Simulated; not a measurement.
# Yb4InGe4Co2, BLYP +U: a self-consistent calculation at fixed positions

Program: an electronic-structure code (development build), plane waves with its own PAW datasets. The cell is a known structure type with other elements put in, then strained and with its atoms displaced. It was generated, and needn't be a real material.

## Input

Lengths are in Å, energies in eV and positions fractional. Keys for the starting density, mixing and convergence are left out.

```yaml
crystal:
  lattice:
    - [0.023825, 4.064477, 0.01386]
    - [7.52933, -1.988741, -0.048142]
    - [2.224024, -0.009198, -6.488073]
  atoms:
    - { symbol: Yb, position: [0.44821, 0.867364, 0.392263] }
    - { symbol: Yb, position: [0.550774, 0.204341, 0.605069] }
    - { symbol: Yb, position: [0.242733, 0.653619, 0.937206] }
    - { symbol: Yb, position: [0.613316, 0.302887, 0.035902] }
    - { symbol: In, position: [0.015067, 0.00425, 0.006052] }
    - { symbol: Ge, position: [0.16569, 0.381274, 0.743935] }
    - { symbol: Ge, position: [0.816288, 0.601194, 0.277128] }
    - { symbol: Ge, position: [0.049197, 0.118726, 0.378129] }
    - { symbol: Ge, position: [0.921652, 0.88405, 0.680864] }
    - { symbol: Co, position: [0.200548, 0.439845, 0.363764] }
    - { symbol: Co, position: [0.801158, 0.55808, 0.685348] }
kpoints:
  mp_grid: { grid: [5, 3, 3], shift: [0.0, 0.0, 0.5] }
magnetization:
  spin_polarized: false
scf:
  occupations: { method: fermi_dirac }
hamiltonian:
  pseudopotentials: { kind: paw }
  xc: blyp
  hubbard:
    projectors: all-electron-ortho-atomic
    sites:
      - { species: Co, l: d, u_eff: 6.83 }
      - { species: Yb, l: f, u_eff: 6.95 }
basis:
  ecutwfc: 420
```

## Result

- Free energy: -88364.5997 eV per cell, -8033.1454 eV per atom (its zero depends on the PAW datasets)
- Energy extrapolated to zero smearing: -88364.5158 eV per cell
- Valence electrons: 199
- k-points at the start of the run: 23
- Spin: not polarised

Electrons near each atom are the smooth valence density's integral over a sphere (radii in Å: Yb 1.40, In 1.40, Ge 1.40, Co 1.39). The spheres may overlap, only waves up to 11 Å⁻¹ are summed, and the values aren't ionic charges.

| Atom | Electrons |
|---|---|
| Yb 1 | 22.35 |
| Yb 2 | 22.47 |
| Yb 3 | 22.42 |
| Yb 4 | 22.44 |
| In 5 | 11.65 |
| Ge 6 | 13.48 |
| Ge 7 | 13.21 |
| Ge 8 | 13.48 |
| Ge 9 | 13.42 |
| Co 10 | 16.99 |
| Co 11 | 17.03 |

Eigenvalues of the Hubbard occupation matrices (for one spin):

- Yb 1 4f: 0.98 0.99 0.99 0.99 0.99 0.99 0.99
- Yb 2 4f: 0.98 0.99 0.99 0.99 0.99 0.99 0.99
- Yb 3 4f: 0.99 0.99 0.99 0.99 0.99 0.99 0.99
- Yb 4 4f: 0.99 0.99 0.99 0.99 0.99 0.99 0.99
- Co 10 3d: 0.36 0.86 0.92 0.92 0.94
- Co 11 3d: 0.41 0.86 0.90 0.92 0.95

Long-wave Fourier components of the smooth valence density, as its integral over the cell times exp(-iG·r), in electrons:

| h k l | d, Å | Re | Im |
|---|---|---|---|
| 0 1 0 | 7.120 | -17.8 | -9.36 |
| 0 0 1 | 6.476 | -15.4 | 8.33 |
| 0 1 1 | 5.844 | -12.1 | -5.06 |
| 0 1 -1 | 4.157 | -18.3 | 10.9 |
| 1 0 0 | 3.922 | -0.83 | -5.15 |
| 1 -1 0 | 3.895 | -13.9 | -12.5 |
| 0 2 1 | 3.672 | -5.85 | -17.5 |
| 0 2 0 | 3.560 | -2.66 | 2.64 |
| 1 -1 -1 | 3.490 | -19.1 | -8.99 |
| 1 0 1 | 3.487 | -1.21 | 3.05 |
| 0 1 2 | 3.400 | -7.53 | -14.9 |
| 0 0 2 | 3.238 | 6.82 | 12.8 |
| 1 0 -1 | 3.236 | 13.1 | -9.84 |
| 1 -1 1 | 3.204 | 10.2 | -5.89 |

This state isn't known to be the ground state.
